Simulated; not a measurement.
# PdCoF6, PBE +U: a self-consistent calculation at fixed positions

Program: an electronic-structure code (development build), plane waves with its own PAW datasets. The cell is a known structure type with other elements put in, then strained and with its atoms displaced. It was generated, and needn't be a real material.

## Input

Lengths are in Å, energies in eV and positions fractional. Keys for the starting density, mixing and convergence are left out.

```yaml
crystal:
  lattice:
    - [4.906668, 0.082063, 0.004835]
    - [-2.382266, 4.209894, -0.046317]
    - [-0.042928, -2.880616, 4.563476]
  atoms:
    - { symbol: Pd, position: [0.946173, 0.992525, 0.98212], spin: 1.0 }
    - { symbol: Co, position: [0.526144, 0.987846, 0.482391], spin: -3.0 }
    - { symbol: F, position: [0.228175, 0.866056, 0.748676], spin: 0.0 }
    - { symbol: F, position: [0.887613, 0.135162, 0.745883], spin: 0.0 }
    - { symbol: F, position: [0.701452, 0.529472, 0.771539], spin: 0.0 }
    - { symbol: F, position: [0.844906, 0.162086, 0.305977], spin: 0.0 }
    - { symbol: F, position: [0.083193, 0.866858, 0.273176], spin: 0.0 }
    - { symbol: F, position: [0.346315, 0.454721, 0.25228], spin: 0.0 }
kpoints:
  mp_grid: { grid: [5, 5, 4], shift: [0.5, 0.5, 0.0] }
magnetization:
  spin_polarized: true
scf:
  occupations: { method: fermi_dirac }
hamiltonian:
  pseudopotentials: { kind: paw }
  xc: pbe
  hubbard:
    projectors: all-electron-ortho-atomic
    sites:
      - { species: Co, l: d, u_eff: 5.3 }
      - { species: Pd, l: d, u_eff: 3.66 }
basis:
  ecutwfc: 420
```

## Result

- Free energy: -16936.9954 eV per cell, -2117.1244 eV per atom (its zero depends on the PAW datasets)
- Energy extrapolated to zero smearing: -16936.9952 eV per cell
- Valence electrons: 77
- k-points at the start of the run: 51
- Spin: collinear
- Total spin moment of the cell: about -3.0 μB

Electrons near each atom are the smooth valence density's integral over a sphere (radii in Å: Pd 1.40, Co 1.39, F 0.96). The spheres may overlap, only waves up to 11 Å⁻¹ are summed, and the values aren't ionic charges. The spin moments are the program's own, from other spheres that don't overlap.

| Atom | Electrons | Spin moment, μB |
|---|---|---|
| Pd 1 | 19.20 | -0.04 |
| Co 2 | 16.80 | -2.51 |
| F 3 | 6.68 | -0.01 |
| F 4 | 6.83 | -0.03 |
| F 5 | 6.95 | -0.01 |
| F 6 | 6.86 | -0.03 |
| F 7 | 6.65 | -0.02 |
| F 8 | 6.76 | -0.03 |

Long-wave Fourier components of the smooth valence density, as its integral over the cell times exp(-iG·r), in electrons:

| h k l | d, Å | Re | Im |
|---|---|---|---|
| 0 0 1 | 4.534 | -2.63 | 0.35 |
| 1 0 0 | 4.099 | 8.03 | 7.37 |
| 0 1 -1 | 4.079 | 0.32 | -0.03 |
| 1 -1 0 | 3.988 | 1.98 | 6.56 |
| 1 0 -1 | 3.655 | 29.9 | 0.07 |
| 1 -1 1 | 3.585 | 32.6 | -3.17 |
| 0 1 0 | 3.570 | 29.3 | 0.41 |
| 0 1 -2 | 2.682 | 18.0 | -4.33 |
| 1 0 1 | 2.659 | 13.1 | 2.38 |
| 1 -1 -1 | 2.624 | 15.8 | 0.04 |
| 1 1 -1 | 2.489 | 3.77 | 0.81 |
| 2 -1 0 | 2.452 | 8.25 | 2.31 |
| 1 -2 1 | 2.418 | 9.58 | 2.13 |
| 1 0 -2 | 2.309 | -4.15 | 3.29 |

This state isn't known to be the ground state.
